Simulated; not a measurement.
# Cu2O4Ga2, PBE: a self-consistent calculation at fixed positions

Program: an electronic-structure code (development build), plane waves with its own PAW datasets. The cell is disordered. It was generated, and needn't be a real material.

## Input

Lengths are in Å, energies in eV and positions fractional. Keys for the starting density, mixing and convergence are left out.

```yaml
crystal:
  lattice:
    - [4.930535, 0.146897, -0.224062]
    - [0.893797, 4.398623, 0.42852]
    - [-0.334134, 0.637154, 4.378972]
  atoms:
    - { symbol: Cu, position: [0.150139, 0.132125, 0.183039] }
    - { symbol: Cu, position: [0.879317, 0.672056, 0.29854] }
    - { symbol: O, position: [0.352134, 0.488692, 0.336222] }
    - { symbol: O, position: [0.834271, 0.222448, 0.604019] }
    - { symbol: O, position: [0.662132, 0.297534, 0.204168] }
    - { symbol: O, position: [0.535818, 0.073043, 0.953468] }
    - { symbol: Ga, position: [0.623037, 0.649235, 0.767124] }
    - { symbol: Ga, position: [0.113389, 0.757569, 0.811816] }
kpoints:
  mp_grid: { grid: [4, 4, 4], shift: [0.5, 0.0, 0.5] }
magnetization:
  spin_polarized: false
scf:
  occupations: { method: fermi_dirac }
  lower_state_search: "off"
hamiltonian:
  pseudopotentials: { kind: paw }
  xc: pbe
basis:
  ecutwfc: 420
```

## Result

- Free energy: -23073.5640 eV per cell, -2884.1955 eV per atom (its zero depends on the PAW datasets)
- Energy extrapolated to zero smearing: -23073.5008 eV per cell
- Valence electrons: 88
- k-points at the start of the run: 32
- Spin: not polarised

Electrons near each atom are the smooth valence density's integral over a sphere (radii in Å: Cu 1.40, O 0.95, Ga 1.40). The spheres may overlap, only waves up to 11 Å⁻¹ are summed, and the values aren't ionic charges.

| Atom | Electrons |
|---|---|
| Cu 1 | 18.25 |
| Cu 2 | 18.55 |
| O 3 | 5.40 |
| O 4 | 5.45 |
| O 5 | 5.40 |
| O 6 | 5.42 |
| Ga 7 | 12.04 |
| Ga 8 | 12.03 |

Long-wave Fourier components of the smooth valence density, as the integral over the cell of the density times exp(-iG·r), in electrons:

| h k l | d, Å | Re | Im |
|---|---|---|---|
| 1 0 0 | 4.741 | 14.1 | 4.34 |
| 0 0 1 | 4.265 | 6.49 | -14.9 |
| 0 1 0 | 4.253 | -3.44 | 8.83 |
| 1 1 0 | 3.666 | -4.60 | -6.30 |
| 1 0 -1 | 3.484 | 1.24 | 5.09 |
| 0 1 1 | 3.484 | -3.68 | -4.32 |
| 1 0 1 | 2.929 | -6.93 | -21.8 |
| 1 1 1 | 2.904 | -2.84 | 12.1 |
| 1 -1 0 | 2.827 | 13.7 | -18.8 |
| 1 -1 -1 | 2.720 | 10.8 | 10.9 |
| 0 1 -1 | 2.691 | 23.2 | -2.33 |
| 1 1 -1 | 2.671 | 0.42 | -18.4 |
| 2 0 0 | 2.371 | -3.08 | -12.9 |
| 2 1 0 | 2.341 | -5.69 | -6.64 |

This state isn't known to be the ground state.
